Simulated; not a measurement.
# Br2Cr2O2, HSE06: a self-consistent calculation at fixed positions

Program: an electronic-structure code (development build), plane waves with its own PAW datasets. The cell is a crystal's, with a point defect. It was generated, and needn't be a real material.

## Input

Lengths are in Å, energies in eV and positions fractional. Keys for the starting density, mixing and convergence are left out.

```yaml
crystal:
  lattice:
    - [3.938848, 0.047007, -0.006948]
    - [0.039329, 3.361245, -0.059719]
    - [-0.015037, -0.154471, 8.436851]
  atoms:
    - { symbol: Br, position: [0.239329, 0.207112, 0.069192] }
    - { symbol: Cr, position: [0.767692, 0.765439, 0.878807], spin: 3.0 }
    - { symbol: O, position: [0.254958, 0.755665, 0.947785] }
    - { symbol: O, position: [0.748545, 0.212732, 0.039458] }
    - { symbol: Cr, position: [0.251679, 0.730791, 0.289433], spin: 3.0 }
    - { symbol: Br, position: [0.714607, 0.223677, 0.688591] }
kpoints:
  mp_grid: { grid: [5, 5, 2], shift: [0, 0, 0] }
magnetization:
  spin_polarized: true
scf:
  occupations: { method: fermi_dirac, width: 0.0365 }
hamiltonian:
  pseudopotentials: { kind: paw }
  xc: hse06
basis:
  ecutwfc: 420
```

## Result

- Free energy: -13450.6257 eV per cell, -2241.7710 eV per atom (its zero depends on the PAW datasets)
- Energy extrapolated to zero smearing: -13450.6233 eV per cell
- Valence electrons: 54
- k-points at the start of the run: 26
- Spin: collinear
- Total spin moment of the cell: about 7.6 μB

Electrons near each atom are the smooth valence density's integral over a sphere (radii in Å: Br 1.40, Cr 1.40, O 0.95). The spheres may overlap, only waves up to 11 Å⁻¹ are summed, and the values aren't ionic charges. The spin moments are the program's own, from other spheres that don't overlap.

| Atom | Electrons | Spin moment, μB |
|---|---|---|
| Br 1 | 7.10 | -0.11 |
| Cr 2 | 13.69 | 2.60 |
| O 3 | 5.84 | -0.18 |
| O 4 | 5.73 | -0.02 |
| Cr 5 | 12.98 | 3.87 |
| Br 6 | 6.30 | -0.01 |

Long-wave Fourier components of the smooth valence density, as the integral over the cell of the density times exp(-iG·r), in electrons:

| h k l | d, Å | Re | Im |
|---|---|---|---|
| 0 0 1 | 8.433 | 20.6 | -0.07 |
| 0 0 2 | 4.216 | -1.28 | 10.5 |
| 1 0 0 | 3.938 | 0.23 | -0.22 |
| 1 0 -1 | 3.572 | 20.4 | 5.41 |
| 1 0 1 | 3.564 | -18.1 | 5.38 |
| 0 1 0 | 3.359 | 2.45 | 13.4 |
| 0 1 -1 | 3.160 | 0.77 | 1.49 |
| 0 1 1 | 3.083 | 4.31 | 4.92 |
| 1 0 -2 | 2.882 | 0.67 | 4.41 |
| 1 0 2 | 2.874 | 0.34 | 6.71 |
| 0 0 3 | 2.811 | 8.44 | 10.9 |
| 0 1 -2 | 2.675 | 22.1 | -6.52 |
| 1 1 0 | 2.586 | 8.22 | 3.56 |
| 0 1 2 | 2.582 | -17.6 | -7.65 |

This state isn't known to be the ground state. A hybrid can settle in a wrong state on a partly filled d or f shell, so these values are doubtful.
